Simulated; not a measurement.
# Cl6Nb3, B3LYP: a self-consistent calculation at fixed positions

Program: an electronic-structure code (development build), plane waves with its own PAW datasets. The cell is a known structure type with other elements put in, at an estimated volume. It was generated, and needn't be a real material.

## Input

Lengths are in Å, energies in eV and positions fractional. Keys for the starting density, mixing and convergence are left out.

```yaml
crystal:
  lattice:
    - [0.0, 3.437991, 0.0]
    - [2.940181, -1.718996, 6.303494]
    - [6.211748, 0.0, -6.303494]
  atoms:
    - { symbol: Cl, position: [0.297, 0.594, 0.3792] }
    - { symbol: Cl, position: [0.703, 0.406, 0.6208] }
    - { symbol: Cl, position: [0.9961, 0.9922, 0.6902] }
    - { symbol: Cl, position: [0.0039, 0.0078, 0.3098] }
    - { symbol: Cl, position: [0.6497, 0.2994, 0.0096] }
    - { symbol: Cl, position: [0.3503, 0.7006, 0.9904] }
    - { symbol: Nb, position: [0.6397, 0.2794, 0.2912] }
    - { symbol: Nb, position: [0.3603, 0.7206, 0.7088] }
    - { symbol: Nb, position: [0.0, 0.0, 0.0] }
kpoints:
  mp_grid: { grid: [3, 2, 1], shift: [0, 0, 0] }
magnetization:
  spin_polarized: false
scf:
  occupations: { method: methfessel_paxton, width: 0.0979 }
hamiltonian:
  pseudopotentials: { kind: paw }
  xc: b3lyp
basis:
  ecutwfc: 420
```

## Result

The hybrid ran on the mesh above. Its free energy and density were then corrected to a 5×3×2 mesh, by adding the change that a BLYP run showed between the two meshes.

- Free energy: -20208.6448 eV per cell, -2245.4050 eV per atom (its zero depends on the PAW datasets)
- Valence electrons: 81
- k-points at the start of the run: 4
- Spin: not polarised

Electrons near each atom are the smooth valence density's integral over a sphere (radii in Å: Cl 1.28, Nb 1.40). The spheres may overlap, only waves up to 11 Å⁻¹ are summed, and the values aren't ionic charges.

| Atom | Electrons |
|---|---|
| Cl 1 | 6.26 |
| Cl 2 | 6.26 |
| Cl 3 | 6.26 |
| Cl 4 | 6.26 |
| Cl 5 | 6.28 |
| Cl 6 | 6.28 |
| Nb 7 | 11.11 |
| Nb 8 | 11.11 |
| Nb 9 | 11.07 |

Long-wave Fourier components of the smooth valence density, as its integral over the cell times exp(-iG·r), in electrons:

| h k l | d, Å | Re | Im |
|---|---|---|---|
| 0 0 1 | 8.294 | 4.56 | 0.00 |
| 0 1 0 | 6.519 | 5.35 | 0.00 |
| 0 1 -1 | 6.303 | 28.4 | 0.00 |
| 0 1 1 | 4.429 | -5.33 | 0.00 |
| 0 1 -2 | 4.231 | -1.07 | 0.00 |
| 0 0 2 | 4.147 | -3.60 | 0.00 |
| 0 2 -1 | 3.474 | -0.13 | 0.00 |
| 1 0 0 | 3.324 | -1.16 | 0.00 |
| 1 -1 0 | 3.324 | -1.16 | 0.00 |
| 0 2 0 | 3.259 | -2.05 | 0.00 |
| 1 -1 1 | 3.185 | -2.02 | 0.00 |
| 1 0 -1 | 3.185 | -2.02 | 0.00 |
| 0 2 -2 | 3.152 | 2.24 | 0.00 |
| 0 1 2 | 3.050 | 3.07 | 0.00 |

This state isn't known to be the ground state.
